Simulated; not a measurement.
# Eu2Cr4, PBE +U: a self-consistent calculation at fixed positions

Program: an electronic-structure code (development build), plane waves with its own PAW datasets. The cell is a known structure type with other elements put in, at an estimated volume. It was generated, and needn't be a real material.

## Input

Lengths are in Å, energies in eV and positions fractional. Keys for the starting density, mixing and convergence are left out.

```yaml
crystal:
  lattice:
    - [0.0, 3.79338243, 3.79338243]
    - [3.79338243, 0.0, 3.79338243]
    - [3.79338243, 3.79338243, 0.0]
  atoms:
    - { symbol: Eu, position: [0.0, 0.0, 0.0] }
    - { symbol: Eu, position: [0.25, 0.25, 0.25] }
    - { symbol: Cr, position: [0.625, 0.625, 0.625] }
    - { symbol: Cr, position: [0.125, 0.625, 0.625] }
    - { symbol: Cr, position: [0.625, 0.625, 0.125] }
    - { symbol: Cr, position: [0.625, 0.125, 0.625] }
kpoints:
  mp_grid: { grid: [4, 4, 4], shift: [0.0, 0.0, 0.0] }
magnetization:
  spin_polarized: true
scf:
  occupations: { method: fermi_dirac }
hamiltonian:
  pseudopotentials: { kind: paw }
  xc: pbe
  hubbard: { projectors: atomic, sites: [{ species: Cr, l: d, u_eff: 2.53 }] }
basis:
  ecutwfc: 420
```

## Result

- Free energy: -31034.4333 eV per cell, -5172.4056 eV per atom (its zero depends on the PAW datasets)
- Energy extrapolated to zero smearing: -31034.3298 eV per cell
- Valence electrons: 90
- k-points at the start of the run: 36 (the crystal's symmetry wasn't imposed)
- Spin: collinear
- Total spin moment of the cell: about 14.5 μB

Electrons near each atom are the smooth valence density's integral over a sphere (radii in Å: Eu 1.40, Cr 1.40). The spheres may overlap, only waves up to 11 Å⁻¹ are summed, and the values aren't ionic charges. The spin moments are the program's own, from other spheres that don't overlap.

| Atom | Electrons | Spin moment, μB |
|---|---|---|
| Eu 1 | 15.04 | 6.76 |
| Eu 2 | 15.04 | 6.76 |
| Cr 3 | 13.38 | -3.59 |
| Cr 4 | 13.38 | -3.59 |
| Cr 5 | 13.36 | 3.70 |
| Cr 6 | 13.36 | 3.70 |

Long-wave Fourier components of the smooth valence density, as its integral over the cell times exp(-iG·r), in electrons:

| h k l | d, Å | Re | Im |
|---|---|---|---|
| 0 1 0 | 4.380 | -3.55 | 3.55 |
| 1 0 0 | 4.380 | -3.48 | 3.48 |
| 0 0 1 | 4.380 | -3.55 | 3.55 |
| 1 1 1 | 4.380 | -3.48 | -3.48 |
| 0 1 1 | 3.793 | 0.00 | -0.03 |
| 0 1 -1 | 2.682 | 17.3 | 0.00 |
| 1 0 -1 | 2.682 | 17.5 | 0.00 |
| 1 2 1 | 2.682 | 17.5 | 0.00 |
| 1 -1 0 | 2.682 | 17.5 | 0.00 |
| 2 1 1 | 2.682 | 17.4 | 0.00 |
| 1 1 2 | 2.682 | 17.5 | 0.00 |
| 0 2 1 | 2.288 | 17.9 | 17.9 |
| 1 1 -1 | 2.288 | 18.0 | -18.0 |
| 1 2 0 | 2.288 | 18.0 | 18.0 |

This state isn't known to be the ground state.
